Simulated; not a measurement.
# ScSb, PBE: a self-consistent calculation at fixed positions

Program: an electronic-structure code (development build), plane waves with its own PAW datasets. The cell matches entry 1527139 of the Crystallography Open Database, at 1.025 times its volume per atom.

## Input

Lengths are in Å, energies in eV and positions fractional. Keys for the starting density, mixing and convergence are left out.

```yaml
crystal:
  lattice:
    - [0.0, 2.950043, 2.950043]
    - [2.950043, 0.0, 2.950043]
    - [2.950043, 2.950043, 0.0]
  atoms:
    - { symbol: Sc, position: [0.0, 0.0, 0.0] }
    - { symbol: Sb, position: [0.5, 0.5, 0.5] }
kpoints:
  mp_grid: { grid: [5, 5, 5], shift: [0.0, 0.0, 0.0] }
magnetization:
  spin_polarized: false
scf:
  occupations: { method: fermi_dirac }
  lower_state_search: "off"
hamiltonian:
  pseudopotentials: { kind: paw }
  xc: pbe
basis:
  ecutwfc: 420
```

## Result

- Free energy: -8622.1907 eV per cell, -4311.0953 eV per atom (its zero depends on the PAW datasets)
- Energy extrapolated to zero smearing: -8622.1830 eV per cell
- Valence electrons: 26
- k-points at the start of the run: 10
- Spin: not polarised

Electrons near each atom are the smooth valence density's integral over a sphere (radii in Å: Sc 1.40, Sb 1.40). The spheres may overlap, only waves up to 11 Å⁻¹ are summed, and the values aren't ionic charges.

| Atom | Electrons |
|---|---|
| Sc 1 | 9.46 |
| Sb 2 | 13.29 |

Long-wave Fourier components of the smooth valence density, as its integral over the cell times exp(-iG·r), in electrons:

| h k l | d, Å | Re | Im |
|---|---|---|---|
| 0 0 1 | 3.406 | -2.93 | 0.00 |
| 0 1 0 | 3.406 | -2.93 | 0.00 |
| 1 0 0 | 3.406 | -2.93 | 0.00 |
| 1 1 1 | 3.406 | -2.93 | 0.00 |
| 0 1 1 | 2.950 | 14.9 | 0.00 |
| 1 0 1 | 2.950 | 14.9 | 0.00 |
| 1 1 0 | 2.950 | 14.9 | 0.00 |
| 0 1 -1 | 2.086 | 10.4 | 0.00 |
| 1 0 -1 | 2.086 | 10.4 | 0.00 |
| 1 1 2 | 2.086 | 10.4 | 0.00 |
| 1 2 1 | 2.086 | 10.4 | 0.00 |
| 1 -1 0 | 2.086 | 10.4 | 0.00 |
| 2 1 1 | 2.086 | 10.4 | 0.00 |
| 0 1 2 | 1.779 | -1.54 | 0.00 |

This state isn't known to be the ground state.
